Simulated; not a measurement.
# AlGe2Pt2, a composed functional: a self-consistent calculation at fixed positions

Program: an electronic-structure code (development build), plane waves with its own PAW datasets. The cell is a known structure type with other elements put in, at an estimated volume. It was generated, and needn't be a real material.

## Input

Lengths are in Å, energies in eV and positions fractional. Keys for the starting density, mixing and convergence are left out.

```yaml
crystal:
  lattice:
    - [0.0, 4.068594, 0.0]
    - [4.068594, 0.0, 0.0]
    - [2.034297, 2.034297, -4.822346]
  atoms:
    - { symbol: Al, position: [0.0, 0.0, 0.0] }
    - { symbol: Ge, position: [0.375, 0.375, 0.25] }
    - { symbol: Ge, position: [0.625, 0.625, 0.75] }
    - { symbol: Pt, position: [0.75, 0.25, 0.5] }
    - { symbol: Pt, position: [0.25, 0.75, 0.5] }
kpoints:
  mp_grid: { grid: [5, 5, 4], shift: [0.0, 0.0, 0.0] }
magnetization:
  spin_polarized: false
scf:
  occupations: { method: tetrahedron }
  lower_state_search: "off"
hamiltonian:
  pseudopotentials: { kind: paw }
  xc: { exchange: r2scan, correlation: pbe }
basis:
  ecutwfc: 500
```

## Result

- Free energy: -34214.0265 eV per cell, -6842.8053 eV per atom (its zero depends on the PAW datasets)
- Valence electrons: 67
- k-points at the start of the run: 33
- Spin: not polarised

Electrons near each atom are the smooth valence density's integral over a sphere (radii in Å: Al 1.40, Ge 1.40, Pt 1.40). The spheres may overlap, only waves up to 11 Å⁻¹ are summed, and the values aren't ionic charges.

| Atom | Electrons |
|---|---|
| Al 1 | 1.85 |
| Ge 2 | 13.74 |
| Ge 3 | 13.74 |
| Pt 4 | 17.39 |
| Pt 5 | 17.39 |

Long-wave Fourier components of the smooth valence density, as its integral over the cell times exp(-iG·r), in electrons:

| h k l | d, Å | Re | Im |
|---|---|---|---|
| 0 0 1 | 4.822 | -27.7 | 0.00 |
| 0 1 0 | 3.749 | -14.3 | 0.00 |
| 0 1 1 | 3.749 | -14.4 | 0.00 |
| 1 0 0 | 3.749 | -14.3 | 0.00 |
| 1 0 1 | 3.749 | -14.4 | 0.00 |
| 1 1 1 | 2.877 | -1.76 | 0.00 |
| 1 -1 0 | 2.877 | -1.77 | 0.00 |
| 0 1 2 | 2.522 | 12.3 | 0.00 |
| 0 1 -1 | 2.522 | 12.3 | 0.00 |
| 1 0 2 | 2.522 | 12.3 | 0.00 |
| 1 0 -1 | 2.522 | 12.3 | 0.00 |
| 1 1 0 | 2.471 | 17.7 | 0.00 |
| 1 1 2 | 2.471 | 17.7 | 0.00 |
| 1 -1 1 | 2.471 | 17.7 | 0.00 |

This state isn't known to be the ground state.
